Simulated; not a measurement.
# IYbBi2O4, a composed functional: a self-consistent calculation at fixed positions

Program: an electronic-structure code (development build), plane waves with its own PAW datasets. The cell matches entry 1526555 of the Crystallography Open Database, at 1.028 times its volume per atom.

## Input

Lengths are in Å, energies in eV and positions fractional. Keys for the starting density, mixing and convergence are left out.

```yaml
crystal:
  lattice:
    - [3.911332, 0.0, 0.0]
    - [0.0, 3.911332, 0.0]
    - [0.0, 0.0, 9.637523]
  atoms:
    - { symbol: I, position: [0.0, 0.0, 0.5] }
    - { symbol: Yb, position: [0.0, 0.0, 0.0] }
    - { symbol: Bi, position: [0.5, 0.5, 0.7429] }
    - { symbol: Bi, position: [0.5, 0.5, 0.2571] }
    - { symbol: O, position: [0.5, 0.0, 0.862] }
    - { symbol: O, position: [0.0, 0.5, 0.862] }
    - { symbol: O, position: [0.5, 0.0, 0.138] }
    - { symbol: O, position: [0.0, 0.5, 0.138] }
kpoints:
  mp_grid: { grid: [5, 5, 2], shift: [0.5, 0.5, 0.0] }
magnetization:
  spin_polarized: false
scf:
  occupations: { method: gaussian, width: 0.059 }
  lower_state_search: "off"
hamiltonian:
  pseudopotentials: { kind: paw }
  xc: { exchange: rpbe, correlation: lyp }
basis:
  ecutwfc: 420
```

## Result

- Free energy: -48390.1177 eV per cell, -6048.7647 eV per atom (its zero depends on the PAW datasets)
- Energy extrapolated to zero smearing: -48390.1066 eV per cell
- Valence electrons: 95
- k-points at the start of the run: 12
- Spin: not polarised

Electrons near each atom are the smooth valence density's integral over a sphere (radii in Å: I 1.40, Yb 1.40, Bi 1.40, O 0.95). The spheres may overlap, only waves up to 11 Å⁻¹ are summed, and the values aren't ionic charges.

| Atom | Electrons |
|---|---|
| I 1 | 15.17 |
| Yb 2 | 22.03 |
| Bi 3 | 12.69 |
| Bi 4 | 12.69 |
| O 5 | 5.69 |
| O 6 | 5.69 |
| O 7 | 5.69 |
| O 8 | 5.69 |

Long-wave Fourier components of the smooth valence density, as its integral over the cell times exp(-iG·r), in electrons:

| h k l | d, Å | Re | Im |
|---|---|---|---|
| 0 0 1 | 9.637 | 20.8 | 0.00 |
| 0 0 2 | 4.819 | 7.99 | 0.00 |
| 0 1 0 | 3.911 | 11.4 | 0.00 |
| 1 0 0 | 3.911 | 11.4 | 0.00 |
| 0 1 1 | 3.624 | 7.29 | 0.00 |
| 0 1 -1 | 3.624 | 7.29 | 0.00 |
| 1 0 1 | 3.624 | 7.29 | 0.00 |
| 1 0 -1 | 3.624 | 7.29 | 0.00 |
| 0 0 3 | 3.212 | -7.66 | 0.00 |
| 0 1 2 | 3.037 | 42.6 | 0.00 |
| 0 1 -2 | 3.037 | 42.6 | 0.00 |
| 1 0 2 | 3.037 | 42.6 | 0.00 |
| 1 0 -2 | 3.037 | 42.6 | 0.00 |
| 1 1 0 | 2.766 | 22.1 | 0.00 |

This state isn't known to be the ground state.
